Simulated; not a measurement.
# O6Rb2Zr, PBE +U: a self-consistent calculation at fixed positions

Program: an electronic-structure code (development build), plane waves with its own PAW datasets. The cell is a known structure type with other elements put in, then strained and with its atoms displaced. It was generated, and needn't be a real material.

## Input

Lengths are in Å, energies in eV and positions fractional. Keys for the starting density, mixing and convergence are left out.

```yaml
crystal:
  lattice:
    - [6.02034, -0.138818, -0.075677]
    - [-3.13039, 5.304814, 0.102295]
    - [-0.059215, 0.058237, 4.793717]
  atoms:
    - { symbol: O, position: [0.183915, 0.852938, 0.1958] }
    - { symbol: O, position: [0.146911, 0.343257, 0.193619] }
    - { symbol: O, position: [0.674036, 0.813085, 0.180331] }
    - { symbol: O, position: [0.833309, 0.177228, 0.774207] }
    - { symbol: O, position: [0.340126, 0.162522, 0.805428] }
    - { symbol: O, position: [0.838797, 0.678074, 0.793588] }
    - { symbol: Rb, position: [0.358752, 0.691031, 0.665652] }
    - { symbol: Rb, position: [0.673705, 0.351624, 0.296578] }
    - { symbol: Zr, position: [0.986013, 0.997739, 0.990609] }
kpoints:
  mp_grid: { grid: [4, 4, 4], shift: [0.0, 0.5, 0.5] }
magnetization:
  spin_polarized: false
scf:
  occupations: { method: fermi_dirac }
  lower_state_search: "off"
hamiltonian:
  pseudopotentials: { kind: paw }
  xc: pbe
  hubbard:
    projectors: all-electron-ortho-atomic
    sites:
      - { species: Zr, l: d, u_eff: 3.42 }
      - { species: O, l: p, u_eff: 6.64 }
basis:
  ecutwfc: 420
```

## Result

- Free energy: -14093.9928 eV per cell, -1565.9992 eV per atom (its zero depends on the PAW datasets)
- Energy extrapolated to zero smearing: -14093.9841 eV per cell
- Valence electrons: 66
- k-points at the start of the run: 32
- Spin: not polarised

Electrons near each atom are the smooth valence density's integral over a sphere (radii in Å: O 0.95, Rb 1.40, Zr 1.40). The spheres may overlap, only waves up to 11 Å⁻¹ are summed, and the values aren't ionic charges.

| Atom | Electrons |
|---|---|
| O 1 | 5.46 |
| O 2 | 5.42 |
| O 3 | 5.60 |
| O 4 | 5.48 |
| O 5 | 5.46 |
| O 6 | 5.46 |
| Rb 7 | 7.48 |
| Rb 8 | 7.49 |
| Zr 9 | 11.01 |

Eigenvalues of the Hubbard occupation matrices (for one spin):

- O 1 2p: 0.45 0.93 0.96
- O 2 2p: 0.42 0.94 0.96
- O 3 2p: 0.51 0.92 0.93
- O 4 2p: 0.48 0.93 0.95
- O 5 2p: 0.45 0.94 0.95
- O 6 2p: 0.40 0.93 0.95
- Zr 9 4d: 0.15 0.17 0.19 0.25 0.28

Long-wave Fourier components of the smooth valence density, as its integral over the cell times exp(-iG·r), in electrons:

| h k l | d, Å | Re | Im |
|---|---|---|---|
| 1 -1 0 | 5.320 | 7.50 | 0.06 |
| 0 1 0 | 5.230 | 7.76 | 1.15 |
| 1 0 0 | 5.114 | 7.13 | 1.78 |
| 0 0 1 | 4.792 | 13.7 | 0.43 |
| 1 -1 -1 | 3.621 | 11.5 | -0.67 |
| 0 1 1 | 3.575 | 10.4 | 2.12 |
| 1 0 -1 | 3.512 | 10.6 | 0.85 |
| 1 -1 1 | 3.503 | 10.5 | -0.58 |
| 0 1 -1 | 3.492 | 9.74 | -2.39 |
| 1 0 1 | 3.481 | 9.13 | 0.34 |
| 1 -2 0 | 3.078 | 5.79 | -2.96 |
| 2 -1 0 | 3.007 | 5.29 | 3.46 |
| 1 1 0 | 2.959 | 4.96 | -2.90 |
| 2 -2 0 | 2.660 | -10.8 | -0.10 |

This state isn't known to be the ground state.
